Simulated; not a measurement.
# CoS4Mo2, BLYP: a self-consistent calculation at fixed positions

Program: an electronic-structure code (development build), plane waves with its own PAW datasets. The cell matches entry 2106827 of the Crystallography Open Database, at 0.985 times its volume per atom.

## Input

Lengths are in Å, energies in eV and positions fractional. Keys for the starting density, mixing and convergence are left out.

```yaml
crystal:
  lattice:
    - [0.0, 3.260181, 0.0]
    - [3.675717, -1.63009, 5.135626]
    - [2.836188, 0.0, -5.135626]
  atoms:
    - { symbol: Co, position: [0.0, 0.0, 0.0] }
    - { symbol: S, position: [0.3622, 0.7244, 0.0228] }
    - { symbol: S, position: [0.6378, 0.2756, 0.9772] }
    - { symbol: S, position: [0.1045, 0.209, 0.4411] }
    - { symbol: S, position: [0.8955, 0.791, 0.5589] }
    - { symbol: Mo, position: [0.2569, 0.5138, 0.3095] }
    - { symbol: Mo, position: [0.7431, 0.4862, 0.6905] }
kpoints:
  mp_grid: { grid: [6, 3, 4], shift: [0.5, 0.0, 0.5] }
magnetization:
  spin_polarized: false
scf:
  occupations: { method: fermi_dirac }
  lower_state_search: "off"
hamiltonian:
  pseudopotentials: { kind: paw }
  xc: blyp
basis:
  ecutwfc: 420
```

## Result

- Free energy: -18702.5758 eV per cell, -2671.7965 eV per atom (its zero depends on the PAW datasets)
- Energy extrapolated to zero smearing: -18702.5023 eV per cell
- Valence electrons: 69
- k-points at the start of the run: 36
- Spin: not polarised

Electrons near each atom are the smooth valence density's integral over a sphere (radii in Å: Co 1.39, S 1.32, Mo 1.40). The spheres may overlap, only waves up to 11 Å⁻¹ are summed, and the values aren't ionic charges.

| Atom | Electrons |
|---|---|
| Co 1 | 16.77 |
| S 2 | 5.55 |
| S 3 | 5.55 |
| S 4 | 5.65 |
| S 5 | 5.65 |
| Mo 6 | 12.94 |
| Mo 7 | 12.94 |

Long-wave Fourier components of the smooth valence density, as its integral over the cell times exp(-iG·r), in electrons:

| h k l | d, Å | Re | Im |
|---|---|---|---|
| 0 1 0 | 5.700 | -6.78 | 0.00 |
| 0 0 1 | 5.295 | 7.44 | 0.00 |
| 0 1 -1 | 5.136 | 19.8 | 0.00 |
| 0 1 1 | 3.245 | 17.0 | 0.00 |
| 0 2 -1 | 3.135 | 10.1 | 0.00 |
| 1 0 0 | 3.135 | 13.0 | 0.00 |
| 1 -1 0 | 3.135 | 13.0 | 0.00 |
| 0 1 -2 | 2.931 | 19.7 | 0.00 |
| 0 2 0 | 2.850 | 17.9 | 0.00 |
| 1 0 -1 | 2.849 | 21.1 | 0.00 |
| 1 -1 1 | 2.849 | 21.1 | 0.00 |
| 0 0 2 | 2.648 | 9.11 | 0.00 |
| 0 2 -2 | 2.568 | -6.06 | 0.00 |
| 1 0 1 | 2.567 | -6.81 | 0.00 |

This state isn't known to be the ground state.
